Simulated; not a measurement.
# Li8Ca4, a composed functional: a self-consistent calculation at fixed positions

Program: an electronic-structure code (development build), plane waves with its own PAW datasets. The cell is a crystal's, with a point defect. It was generated, and needn't be a real material.

## Input

Lengths are in Å, energies in eV and positions fractional. Keys for the starting density, mixing and convergence are left out.

```yaml
crystal:
  lattice:
    - [6.593146, 0.001243, 0.100765]
    - [-3.295497, 5.319376, -0.080022]
    - [0.164281, -0.055797, 10.147838]
  atoms:
    - { symbol: Li, position: [0.209503, 0.352027, 0.242457] }
    - { symbol: Li, position: [0.851832, 0.177432, 0.748194] }
    - { symbol: Li, position: [0.65045, 0.82746, 0.260102] }
    - { symbol: Li, position: [0.849954, 0.67837, 0.740094] }
    - { symbol: Li, position: [0.154238, 0.809148, 0.225391] }
    - { symbol: Li, position: [0.270408, 0.131585, 0.7486] }
    - { symbol: Li, position: [0.314644, 0.647239, 0.063692] }
    - { symbol: Ca, position: [0.680259, 0.331692, 0.53991] }
    - { symbol: Ca, position: [0.302679, 0.668002, 0.438319] }
    - { symbol: Ca, position: [0.689005, 0.336717, 0.921014] }
    - { symbol: Ca, position: [0.0137, 0.967281, 0.009279] }
    - { symbol: Li, position: [0.995435, 0.039585, 0.491062] }
kpoints:
  mp_grid: { grid: [3, 4, 2], shift: [0.0, 0.0, 0.5] }
magnetization:
  spin_polarized: false
scf:
  occupations: { method: fermi_dirac, width: 0.0213 }
  lower_state_search: "off"
hamiltonian:
  pseudopotentials: { kind: paw }
  xc: { exchange: { slater: 0.12, pbe: 0.88 }, correlation: pbe }
basis:
  ecutwfc: 420
```

## Result

- Free energy: -8862.5051 eV per cell, -738.5421 eV per atom (its zero depends on the PAW datasets)
- Energy extrapolated to zero smearing: -8862.4971 eV per cell
- Valence electrons: 64
- k-points at the start of the run: 12
- Spin: not polarised

Electrons near each atom are the smooth valence density's integral over a sphere (radii in Å: Li 1.40, Ca 1.40). The spheres may overlap, only waves up to 11 Å⁻¹ are summed, and the values aren't ionic charges.

| Atom | Electrons |
|---|---|
| Li 1 | 2.61 |
| Li 2 | 2.61 |
| Li 3 | 2.54 |
| Li 4 | 2.65 |
| Li 5 | 2.59 |
| Li 6 | 2.54 |
| Li 7 | 2.52 |
| Ca 8 | 8.37 |
| Ca 9 | 8.42 |
| Ca 10 | 8.41 |
| Ca 11 | 8.39 |
| Li 12 | 2.47 |

Long-wave Fourier components of the smooth valence density, as its integral over the cell times exp(-iG·r), in electrons:

| h k l | d, Å | Re | Im |
|---|---|---|---|
| 0 0 1 | 10.144 | -0.22 | 1.47 |
| 1 0 0 | 5.604 | 3.67 | 3.31 |
| 1 -1 0 | 5.601 | -3.14 | -6.15 |
| 0 1 0 | 5.320 | -1.10 | -3.04 |
| 0 0 2 | 5.072 | 13.5 | 4.74 |
| 1 -1 1 | 4.972 | 19.7 | -6.92 |
| 1 0 1 | 4.949 | -5.00 | 3.32 |
| 1 0 -1 | 4.863 | 19.7 | 2.20 |
| 1 -1 -1 | 4.837 | -2.56 | -4.62 |
| 0 1 -1 | 4.733 | -4.57 | -1.11 |
| 0 1 1 | 4.690 | 18.9 | -1.73 |
| 1 -1 2 | 3.822 | -4.85 | -8.31 |
| 1 0 2 | 3.800 | 0.20 | 0.12 |
| 1 0 -2 | 3.722 | 0.23 | 5.70 |

This state isn't known to be the ground state.
